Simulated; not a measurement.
# BaAg2S2, a composed functional: a self-consistent calculation at fixed positions

Program: an electronic-structure code (development build), plane waves with its own PAW datasets. The cell is strained, with displaced atoms. It was generated, and needn't be a real material.

## Input

Lengths are in Å, energies in eV and positions fractional. Keys for the starting density, mixing and convergence are left out.

```yaml
crystal:
  lattice:
    - [4.219693, -0.002827, 0.013598]
    - [-2.112294, 3.648619, -0.005827]
    - [0.022304, 0.00184, 6.909297]
  atoms:
    - { symbol: Ba, position: [0.973393, 0.019807, 0.992489] }
    - { symbol: Ag, position: [0.318825, 0.65416, 0.625885] }
    - { symbol: Ag, position: [0.674345, 0.327667, 0.37545] }
    - { symbol: S, position: [0.31126, 0.704018, 0.278438] }
    - { symbol: S, position: [0.697845, 0.349967, 0.746191] }
kpoints:
  mp_grid: { grid: [3, 3, 2], shift: [0, 0, 0] }
magnetization:
  spin_polarized: false
scf:
  occupations: { method: fermi_dirac }
hamiltonian:
  pseudopotentials: { kind: paw }
  xc: { preset: r2scan0, exx: 0.092 }
basis:
  ecutwfc: 500
```

## Result

The hybrid ran on the mesh above. Its free energy and density were then corrected to a 5×5×3 mesh, by adding the change that an r2SCAN run showed between the two meshes.

- Free energy: -22988.0411 eV per cell, -4597.6082 eV per atom (its zero depends on the PAW datasets)
- Valence electrons: 60
- k-points at the start of the run: 10
- Spin: not polarised

Electrons near each atom are the smooth valence density's integral over a sphere (radii in Å: Ba 1.40, Ag 1.40, S 1.32). The spheres may overlap, only waves up to 11 Å⁻¹ are summed, and the values aren't ionic charges.

| Atom | Electrons |
|---|---|
| Ba 1 | 7.45 |
| Ag 2 | 18.23 |
| Ag 3 | 18.24 |
| S 4 | 5.56 |
| S 5 | 5.54 |

Long-wave Fourier components of the smooth valence density, as the integral over the cell of the density times exp(-iG·r), in electrons:

| h k l | d, Å | Re | Im |
|---|---|---|---|
| 0 0 1 | 6.909 | -17.8 | 0.54 |
| 1 -1 0 | 3.655 | -15.8 | 1.21 |
| 1 0 0 | 3.650 | -10.4 | 0.60 |
| 0 1 0 | 3.647 | -13.2 | -0.91 |
| 0 0 2 | 3.455 | -2.25 | 1.42 |
| 1 -1 1 | 3.238 | 2.72 | 1.80 |
| 1 0 1 | 3.235 | 23.6 | 1.86 |
| 0 1 1 | 3.226 | 2.95 | -2.02 |
| 0 1 -1 | 3.225 | 24.5 | 1.40 |
| 1 -1 -1 | 3.224 | 25.8 | -0.74 |
| 1 0 -1 | 3.220 | 0.94 | 0.54 |
| 1 -1 2 | 2.517 | 22.6 | 0.03 |
| 1 0 2 | 2.517 | -15.6 | -0.01 |
| 0 1 2 | 2.509 | 22.0 | 0.53 |

This state isn't known to be the ground state.
